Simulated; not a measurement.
# O4H2Cr2, r2SCAN: a self-consistent calculation at fixed positions

Program: an electronic-structure code (development build), plane waves with its own PAW datasets. The cell is strained, with displaced atoms. It was generated, and needn't be a real material.

## Input

Lengths are in Å, energies in eV and positions fractional. Keys for the starting density, mixing and convergence are left out.

```yaml
crystal:
  lattice:
    - [4.611881, 0.123257, -0.183285]
    - [0.109573, 4.335123, -0.113179]
    - [-0.111445, -0.077412, 2.936908]
  atoms:
    - { symbol: O, position: [0.621473, 0.998168, 0.979725] }
    - { symbol: O, position: [0.107346, 0.014073, 0.451439] }
    - { symbol: H, position: [0.508542, 0.179793, 0.027568] }
    - { symbol: H, position: [0.978369, 0.820693, 0.492811] }
    - { symbol: Cr, position: [0.996945, 0.255655, 0.982509] }
    - { symbol: Cr, position: [0.489776, 0.751325, 0.490848] }
    - { symbol: O, position: [0.312333, 0.47181, 0.028291] }
    - { symbol: O, position: [0.793953, 0.529317, 0.492989] }
kpoints:
  mp_grid: { grid: [4, 4, 6], shift: [0.5, 0.0, 0.5] }
magnetization:
  spin_polarized: false
scf:
  occupations: { method: fermi_dirac }
  lower_state_search: "off"
hamiltonian:
  pseudopotentials: { kind: paw }
  xc: r2scan
basis:
  ecutwfc: 500
```

## Result

- Free energy: -9070.7135 eV per cell, -1133.8392 eV per atom (its zero depends on the PAW datasets)
- Energy extrapolated to zero smearing: -9070.6026 eV per cell
- Valence electrons: 54
- k-points at the start of the run: 48
- Spin: not polarised

Electrons near each atom are the smooth valence density's integral over a sphere (radii in Å: O 0.95, H 0.66, Cr 1.40). The spheres may overlap, only waves up to 11 Å⁻¹ are summed, and the values aren't ionic charges.

| Atom | Electrons |
|---|---|
| O 1 | 6.06 |
| O 2 | 5.99 |
| H 3 | 1.21 |
| H 4 | 0.86 |
| Cr 5 | 14.74 |
| Cr 6 | 15.00 |
| O 7 | 5.81 |
| O 8 | 5.86 |

Long-wave Fourier components of the smooth valence density, as the integral over the cell of the density times exp(-iG·r), in electrons:

| h k l | d, Å | Re | Im |
|---|---|---|---|
| 1 0 0 | 4.598 | -0.27 | 0.17 |
| 0 1 0 | 4.327 | 0.38 | -0.37 |
| 1 1 0 | 3.231 | -0.80 | -18.0 |
| 1 -1 0 | 3.076 | 1.41 | 18.0 |
| 0 0 1 | 2.928 | 0.12 | -1.39 |
| 1 0 -1 | 2.558 | 8.94 | -2.07 |
| 0 1 -1 | 2.482 | -1.27 | -18.1 |
| 1 0 1 | 2.389 | 5.48 | -1.25 |
| 0 1 1 | 2.371 | 0.98 | -17.2 |
| 2 0 0 | 2.299 | 11.3 | -1.46 |
| 1 1 -1 | 2.274 | -3.49 | 12.6 |
| 0 2 0 | 2.163 | -1.74 | 0.04 |
| 1 -1 -1 | 2.137 | -2.34 | 11.5 |
| 1 -1 1 | 2.105 | -4.10 | 8.44 |

This state isn't known to be the ground state. Spin polarisation was switched off, and a magnetic state may lie much lower.
